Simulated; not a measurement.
# SnS4Cu2Hg, PBE: a self-consistent calculation at fixed positions

Program: an electronic-structure code (development build), plane waves with its own PAW datasets. The cell is a known structure type with other elements put in, at an estimated volume. It was generated, and needn't be a real material.

## Input

Lengths are in Å, energies in eV and positions fractional. Keys for the starting density, mixing and convergence are left out.

```yaml
crystal:
  lattice:
    - [0.0, 5.653891, 0.0]
    - [5.653891, 0.0, 0.0]
    - [2.826945, 2.826945, -5.537637]
  atoms:
    - { symbol: Sn, position: [0.5, 0.5, 0.0] }
    - { symbol: S, position: [0.3973, 0.3973, 0.7236] }
    - { symbol: S, position: [0.6027, 0.1209, 0.2764] }
    - { symbol: S, position: [0.8791, 0.8791, 0.7236] }
    - { symbol: S, position: [0.1209, 0.6027, 0.2764] }
    - { symbol: Cu, position: [0.75, 0.25, 0.5] }
    - { symbol: Cu, position: [0.25, 0.75, 0.5] }
    - { symbol: Hg, position: [0.0, 0.0, 0.0] }
kpoints:
  mp_grid: { grid: [4, 4, 3], shift: [0.5, 0.5, 0.5] }
magnetization:
  spin_polarized: false
scf:
  occupations: { method: gaussian, width: 0.1331 }
  lower_state_search: "off"
hamiltonian:
  pseudopotentials: { kind: paw }
  xc: pbe
basis:
  ecutwfc: 420
```

## Result

- Free energy: -36698.6308 eV per cell, -4587.3288 eV per atom (its zero depends on the PAW datasets)
- Energy extrapolated to zero smearing: -36698.6307 eV per cell
- Valence electrons: 96
- k-points at the start of the run: 16
- Spin: not polarised

Electrons near each atom are the smooth valence density's integral over a sphere (radii in Å: Sn 1.40, S 1.32, Cu 1.40, Hg 1.40). The spheres may overlap, only waves up to 11 Å⁻¹ are summed, and the values aren't ionic charges.

| Atom | Electrons |
|---|---|
| Sn 1 | 12.27 |
| S 2 | 5.37 |
| S 3 | 5.37 |
| S 4 | 5.37 |
| S 5 | 5.37 |
| Cu 6 | 18.56 |
| Cu 7 | 18.56 |
| Hg 8 | 18.56 |

Long-wave Fourier components of the smooth valence density, as its integral over the cell times exp(-iG·r), in electrons:

| h k l | d, Å | Re | Im |
|---|---|---|---|
| 0 0 1 | 5.538 | -9.30 | 0.00 |
| 0 1 0 | 5.036 | 4.90 | 0.00 |
| 1 0 0 | 5.036 | 4.90 | 0.00 |
| 0 1 1 | 5.036 | 4.90 | 0.00 |
| 1 0 1 | 5.036 | 4.90 | 0.00 |
| 1 1 1 | 3.998 | -7.43 | 0.00 |
| 1 -1 0 | 3.998 | -7.43 | 0.00 |
| 1 1 0 | 3.241 | 51.9 | 11.6 |
| 1 1 2 | 3.241 | 51.9 | -11.6 |
| 1 -1 1 | 3.241 | 51.9 | 11.6 |
| 1 -1 -1 | 3.241 | 51.9 | -11.6 |
| 0 1 2 | 3.091 | 5.11 | 0.00 |
| 0 1 -1 | 3.091 | 5.11 | 0.00 |
| 1 0 2 | 3.091 | 5.11 | 0.00 |

This state isn't known to be the ground state.
